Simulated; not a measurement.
# Pt4Si4Yb2, PBE: a self-consistent calculation at fixed positions

Program: an electronic-structure code (development build), plane waves with its own PAW datasets. The cell is a known structure type with other elements put in, at an estimated volume. It was generated, and needn't be a real material.

## Input

Lengths are in Å, energies in eV and positions fractional. Keys for the starting density, mixing and convergence are left out.

```yaml
crystal:
  lattice:
    - [4.07310871, 4.07310871, 0.0]
    - [6.10966356, 2.03655485, -4.87403612]
    - [2.03655485, 6.10966356, -4.87403612]
  atoms:
    - { symbol: Pt, position: [0.25, 0.0, 0.5] }
    - { symbol: Pt, position: [0.75, 0.5, 0.0] }
    - { symbol: Pt, position: [0.25, 0.5, 0.0] }
    - { symbol: Pt, position: [0.75, 0.0, 0.5] }
    - { symbol: Si, position: [0.24, 0.13, 0.13] }
    - { symbol: Si, position: [0.74, 0.63, 0.63] }
    - { symbol: Si, position: [0.26, 0.37, 0.37] }
    - { symbol: Si, position: [0.76, 0.87, 0.87] }
    - { symbol: Yb, position: [0.0, 0.0, 0.0] }
    - { symbol: Yb, position: [0.5, 0.5, 0.5] }
kpoints:
  mp_grid: { grid: [5, 4, 4], shift: [0.5, 0.5, 0.5] }
magnetization:
  spin_polarized: true
scf:
  occupations: { method: methfessel_paxton, width: 0.1336 }
hamiltonian:
  pseudopotentials: { kind: paw }
  xc: pbe
basis:
  ecutwfc: 420
```

## Result

- Free energy: -80233.4979 eV per cell, -8023.3498 eV per atom (its zero depends on the PAW datasets)
- Energy extrapolated to zero smearing: -80233.5276 eV per cell
- Valence electrons: 136
- k-points at the start of the run: 26
- Spin: collinear
- Total spin moment of the cell: about 0.1 μB

Electrons near each atom are the smooth valence density's integral over a sphere (radii in Å: Pt 1.40, Si 1.40, Yb 1.40). The spheres may overlap, only waves up to 11 Å⁻¹ are summed, and the values aren't ionic charges. The spin moments are the program's own, from other spheres that don't overlap.

| Atom | Electrons | Spin moment, μB |
|---|---|---|
| Pt 1 | 17.48 | 0.00 |
| Pt 2 | 17.48 | 0.00 |
| Pt 3 | 17.48 | 0.00 |
| Pt 4 | 17.48 | 0.00 |
| Si 5 | 4.14 | 0.00 |
| Si 6 | 4.14 | 0.00 |
| Si 7 | 4.14 | 0.00 |
| Si 8 | 4.14 | 0.00 |
| Yb 9 | 22.10 | 0.05 |
| Yb 10 | 22.10 | 0.05 |

Long-wave Fourier components of the smooth valence density, as its integral over the cell times exp(-iG·r), in electrons:

| h k l | d, Å | Re | Im |
|---|---|---|---|
| 0 1 1 | 4.874 | -18.7 | 0.00 |
| 1 0 1 | 3.758 | 32.0 | 0.00 |
| 1 1 0 | 3.758 | 32.0 | 0.00 |
| 1 1 2 | 3.758 | 32.0 | 0.00 |
| 1 2 1 | 3.758 | 32.0 | 0.00 |
| 0 1 -1 | 2.880 | -6.03 | 0.00 |
| 2 2 2 | 2.880 | -6.00 | 0.00 |
| 1 2 3 | 2.540 | 31.2 | 0.00 |
| 1 -1 0 | 2.540 | 31.2 | 0.00 |
| 1 0 -1 | 2.540 | 31.2 | 0.00 |
| 1 3 2 | 2.540 | 31.2 | 0.00 |
| 0 0 2 | 2.480 | 64.0 | 0.00 |
| 0 2 0 | 2.480 | 64.0 | 0.00 |
| 2 1 1 | 2.480 | 64.0 | 0.00 |

This state isn't known to be the ground state.
